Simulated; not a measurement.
# Na4BiSi2, r2SCAN: a self-consistent calculation at fixed positions

Program: an electronic-structure code (development build), plane waves with its own PAW datasets. The cell is a known structure type with other elements put in, then strained and with its atoms displaced. It was generated, and needn't be a real material.

## Input

Lengths are in Å, energies in eV and positions fractional. Keys for the starting density, mixing and convergence are left out.

```yaml
crystal:
  lattice:
    - [5.096565, 0.163042, -0.005745]
    - [-2.407083, 4.23837, -0.043206]
    - [-0.103864, -2.970044, 8.722609]
  atoms:
    - { symbol: Na, position: [0.220373, 0.432398, 0.640179] }
    - { symbol: Na, position: [0.782884, 0.562893, 0.370086] }
    - { symbol: Bi, position: [0.995043, 0.98357, 0.995951] }
    - { symbol: Si, position: [0.05541, 0.213052, 0.278327] }
    - { symbol: Si, position: [0.895972, 0.781218, 0.714838] }
    - { symbol: Na, position: [0.443169, 0.777967, 0.199472] }
    - { symbol: Na, position: [0.642398, 0.163859, 0.790354] }
kpoints:
  mp_grid: { grid: [4, 5, 2], shift: [0.0, 0.0, 0.0] }
magnetization:
  spin_polarized: false
scf:
  occupations: { method: fermi_dirac }
  lower_state_search: "off"
hamiltonian:
  pseudopotentials: { kind: paw }
  xc: r2scan
basis:
  ecutwfc: 500
```

## Result

- Free energy: -19641.9546 eV per cell, -2805.9935 eV per atom (its zero depends on the PAW datasets)
- Energy extrapolated to zero smearing: -19641.9119 eV per cell
- Valence electrons: 59
- k-points at the start of the run: 22
- Spin: not polarised

Electrons near each atom are the smooth valence density's integral over a sphere (radii in Å: Na 1.40, Bi 1.40, Si 1.40). The spheres may overlap, only waves up to 11 Å⁻¹ are summed, and the values aren't ionic charges.

| Atom | Electrons |
|---|---|
| Na 1 | 8.29 |
| Na 2 | 8.31 |
| Bi 3 | 13.03 |
| Si 4 | 3.20 |
| Si 5 | 3.24 |
| Na 6 | 8.32 |
| Na 7 | 8.34 |

Long-wave Fourier components of the smooth valence density, as its integral over the cell times exp(-iG·r), in electrons:

| h k l | d, Å | Re | Im |
|---|---|---|---|
| 0 0 1 | 8.690 | 5.85 | 0.83 |
| 1 0 0 | 4.437 | 6.09 | 4.21 |
| 0 0 2 | 4.345 | -8.17 | -0.35 |
| 1 0 -1 | 4.280 | 3.84 | -1.53 |
| 0 1 -1 | 4.269 | 7.41 | -0.77 |
| 1 -1 0 | 4.202 | 5.26 | 4.98 |
| 0 1 0 | 4.069 | 2.69 | 1.82 |
| 1 -1 1 | 4.064 | 3.90 | -1.11 |
| 1 0 1 | 3.689 | 5.03 | 2.45 |
| 0 1 -2 | 3.632 | 3.45 | -0.25 |
| 1 -1 -1 | 3.553 | 5.20 | 3.84 |
| 1 0 -2 | 3.432 | 32.3 | -4.36 |
| 1 -1 2 | 3.316 | 32.0 | -7.01 |
| 0 1 1 | 3.289 | 31.7 | 3.70 |

This state isn't known to be the ground state.
